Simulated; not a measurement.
# Ba4Bi4Zn2, r2SCAN: a self-consistent calculation at fixed positions

Program: an electronic-structure code (development build), plane waves with its own PAW datasets. The cell is strained, with displaced atoms. It was generated, and needn't be a real material.

## Input

Lengths are in Å, energies in eV and positions fractional. Keys for the starting density, mixing and convergence are left out.

```yaml
crystal:
  lattice:
    - [-0.010195, -0.014431, 7.068034]
    - [7.123808, -3.655562, 3.531126]
    - [7.123675, 3.63524, -3.551728]
  atoms:
    - { symbol: Ba, position: [0.290868, 0.068474, 0.645704] }
    - { symbol: Ba, position: [0.731574, 0.907019, 0.35807] }
    - { symbol: Ba, position: [0.224126, 0.652508, 0.080271] }
    - { symbol: Ba, position: [0.798753, 0.320903, 0.938598] }
    - { symbol: Bi, position: [0.291568, 0.83053, 0.398646] }
    - { symbol: Bi, position: [0.710789, 0.179688, 0.597867] }
    - { symbol: Bi, position: [0.203426, 0.400281, 0.815093] }
    - { symbol: Bi, position: [0.776439, 0.605771, 0.173689] }
    - { symbol: Zn, position: [0.259342, 0.502408, 0.499248] }
    - { symbol: Zn, position: [0.746503, 0.509043, 0.497167] }
kpoints:
  mp_grid: { grid: [4, 3, 3], shift: [0.5, 0.5, 0.0] }
magnetization:
  spin_polarized: false
scf:
  occupations: { method: cold, width: 0.1186 }
  lower_state_search: "off"
hamiltonian:
  pseudopotentials: { kind: paw }
  xc: r2scan
basis:
  ecutwfc: 500
```

## Result

- Free energy: -80162.5702 eV per cell, -8016.2570 eV per atom (its zero depends on the PAW datasets)
- Energy extrapolated to zero smearing: -80162.5702 eV per cell
- Valence electrons: 124
- k-points at the start of the run: 18
- Spin: not polarised

Electrons near each atom are the smooth valence density's integral over a sphere (radii in Å: Ba 1.40, Bi 1.40, Zn 1.40). The spheres may overlap, only waves up to 11 Å⁻¹ are summed, and the values aren't ionic charges.

| Atom | Electrons |
|---|---|
| Ba 1 | 7.35 |
| Ba 2 | 7.38 |
| Ba 3 | 7.36 |
| Ba 4 | 7.35 |
| Bi 5 | 13.02 |
| Bi 6 | 13.00 |
| Bi 7 | 13.00 |
| Bi 8 | 13.00 |
| Zn 9 | 11.19 |
| Zn 10 | 11.24 |

Long-wave Fourier components of the smooth valence density, as its integral over the cell times exp(-iG·r), in electrons:

| h k l | d, Å | Re | Im |
|---|---|---|---|
| 0 1 1 | 7.124 | 27.8 | -0.74 |
| 0 1 0 | 6.488 | -25.2 | 1.19 |
| 0 0 1 | 6.473 | -27.5 | -0.79 |
| 1 0 -1 | 6.339 | 0.02 | -0.50 |
| 1 1 0 | 6.324 | 1.12 | -1.59 |
| 1 1 -1 | 5.080 | 2.41 | 0.59 |
| 1 0 0 | 5.059 | -0.83 | 0.35 |
| 1 0 -2 | 4.136 | -20.3 | 0.73 |
| 1 2 0 | 4.136 | 20.6 | -2.70 |
| 1 -1 -1 | 4.133 | 19.0 | 3.64 |
| 1 1 1 | 4.117 | -19.8 | -1.46 |
| 0 2 1 | 3.982 | -19.7 | -0.23 |
| 0 1 2 | 3.972 | -16.7 | 0.95 |
| 1 -1 -2 | 3.947 | -0.14 | -0.69 |

This state isn't known to be the ground state.
